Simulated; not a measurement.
# Br4Rb2I2Pd, PBEsol: a self-consistent calculation at fixed positions

Program: an electronic-structure code (development build), plane waves with its own PAW datasets. The cell matches entry 1535202 of the Crystallography Open Database, at 1.004 times its volume per atom.

## Input

Lengths are in Å, energies in eV and positions fractional. Keys for the starting density, mixing and convergence are left out.

```yaml
crystal:
  lattice:
    - [-4.210996, 4.210996, 4.517937]
    - [4.210996, -4.210996, 4.517937]
    - [4.210996, 4.210996, -4.517937]
  atoms:
    - { symbol: Br, position: [0.2043, 0.2043, 0.4086] }
    - { symbol: Br, position: [0.2043, 0.7957, 0.0] }
    - { symbol: Br, position: [0.7957, 0.7957, 0.5914] }
    - { symbol: Br, position: [0.7957, 0.2043, 0.0] }
    - { symbol: Rb, position: [0.25, 0.75, 0.5] }
    - { symbol: Rb, position: [0.75, 0.25, 0.5] }
    - { symbol: I, position: [0.3473, 0.3473, 0.0] }
    - { symbol: I, position: [0.6527, 0.6527, 0.0] }
    - { symbol: Pd, position: [0.0, 0.0, 0.0] }
kpoints:
  mp_grid: { grid: [3, 3, 3], shift: [0.5, 0.5, 0.5] }
magnetization:
  spin_polarized: false
scf:
  occupations: { method: gaussian, width: 0.0486 }
  lower_state_search: "off"
hamiltonian:
  pseudopotentials: { kind: paw }
  xc: pbesol
basis:
  ecutwfc: 420
```

## Result

- Free energy: -39159.2507 eV per cell, -4351.0279 eV per atom (its zero depends on the PAW datasets)
- Energy extrapolated to zero smearing: -39159.2507 eV per cell
- Valence electrons: 98
- k-points at the start of the run: 6
- Spin: not polarised

Electrons near each atom are the smooth valence density's integral over a sphere (radii in Å: Br 1.40, Rb 1.40, I 1.40, Pd 1.40). The spheres may overlap, only waves up to 11 Å⁻¹ are summed, and the values aren't ionic charges.

| Atom | Electrons |
|---|---|
| Br 1 | 6.08 |
| Br 2 | 6.08 |
| Br 3 | 6.08 |
| Br 4 | 6.08 |
| Rb 5 | 7.42 |
| Rb 6 | 7.42 |
| I 7 | 15.02 |
| I 8 | 15.02 |
| Pd 9 | 17.37 |

Long-wave Fourier components of the smooth valence density, as its integral over the cell times exp(-iG·r), in electrons:

| h k l | d, Å | Re | Im |
|---|---|---|---|
| 0 1 0 | 6.161 | 5.57 | 0.00 |
| 0 1 -1 | 6.161 | 5.57 | 0.00 |
| 1 0 0 | 6.161 | 5.57 | 0.00 |
| 1 0 -1 | 6.161 | 5.57 | 0.00 |
| 0 0 1 | 5.955 | 32.8 | 0.00 |
| 1 -1 0 | 5.955 | 32.8 | 0.00 |
| 1 1 -1 | 4.518 | 12.4 | 0.00 |
| 1 -1 1 | 4.211 | 35.8 | 0.00 |
| 1 -1 -1 | 4.211 | 35.8 | 0.00 |
| 0 2 -1 | 3.599 | 16.4 | 0.00 |
| 1 1 0 | 3.599 | 16.4 | 0.00 |
| 1 1 -2 | 3.599 | 16.4 | 0.00 |
| 2 0 -1 | 3.599 | 16.4 | 0.00 |
| 0 1 1 | 3.477 | -3.65 | 0.00 |

This state isn't known to be the ground state.
